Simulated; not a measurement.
# GdN2Ba, revPBE: a self-consistent calculation at fixed positions

Program: an electronic-structure code (development build), plane waves with its own PAW datasets. The cell is a known structure type with other elements put in, then strained and with its atoms displaced. It was generated, and needn't be a real material.

## Input

Lengths are in Å, energies in eV and positions fractional. Keys for the starting density, mixing and convergence are left out.

```yaml
crystal:
  lattice:
    - [3.53704, 0.001941, 0.005192]
    - [-1.766839, 3.079969, -0.008374]
    - [-1.758408, 1.013735, 6.514532]
  atoms:
    - { symbol: Gd, position: [0.509445, 0.523301, 0.500291] }
    - { symbol: "N", position: [0.254822, 0.783535, 0.676668] }
    - { symbol: "N", position: [0.768818, 0.20144, 0.341672] }
    - { symbol: Ba, position: [0.004697, 0.05936, 0.019695] }
kpoints:
  mp_grid: { grid: [6, 6, 3], shift: [0.0, 0.5, 0.5] }
magnetization:
  spin_polarized: false
scf:
  occupations: { method: fermi_dirac }
  lower_state_search: "off"
hamiltonian:
  pseudopotentials: { kind: paw }
  xc: revpbe
basis:
  ecutwfc: 420
```

## Result

- Free energy: -16062.2361 eV per cell, -4015.5590 eV per atom (its zero depends on the PAW datasets)
- Energy extrapolated to zero smearing: -16061.9034 eV per cell
- Valence electrons: 38
- k-points at the start of the run: 54
- Spin: not polarised

Electrons near each atom are the smooth valence density's integral over a sphere (radii in Å: Gd 1.40, N 1.02, Ba 1.40). The spheres may overlap, only waves up to 11 Å⁻¹ are summed, and the values aren't ionic charges.

| Atom | Electrons |
|---|---|
| Gd 1 | 16.17 |
| N 2 | 4.68 |
| N 3 | 4.76 |
| Ba 4 | 7.48 |

Long-wave Fourier components of the smooth valence density, as its integral over the cell times exp(-iG·r), in electrons:

| h k l | d, Å | Re | Im |
|---|---|---|---|
| 0 0 1 | 6.519 | -12.8 | -0.64 |
| 0 0 2 | 3.260 | 11.2 | -0.54 |
| 0 1 0 | 3.045 | -5.40 | 0.33 |
| 1 0 0 | 3.032 | -6.77 | 0.52 |
| 1 -1 -1 | 3.027 | -5.89 | 0.52 |
| 0 1 1 | 2.935 | 6.48 | -3.03 |
| 1 -1 0 | 2.929 | 6.87 | 2.81 |
| 1 0 -1 | 2.928 | 7.45 | -0.20 |
| 0 1 -1 | 2.611 | 15.9 | -1.47 |
| 1 0 1 | 2.600 | 16.7 | -1.62 |
| 1 -1 -2 | 2.592 | 15.7 | 2.18 |
| 1 -1 1 | 2.418 | -2.50 | -0.96 |
| 0 1 2 | 2.416 | -2.88 | -0.17 |
| 1 0 -2 | 2.414 | -1.87 | 1.08 |

This state isn't known to be the ground state.
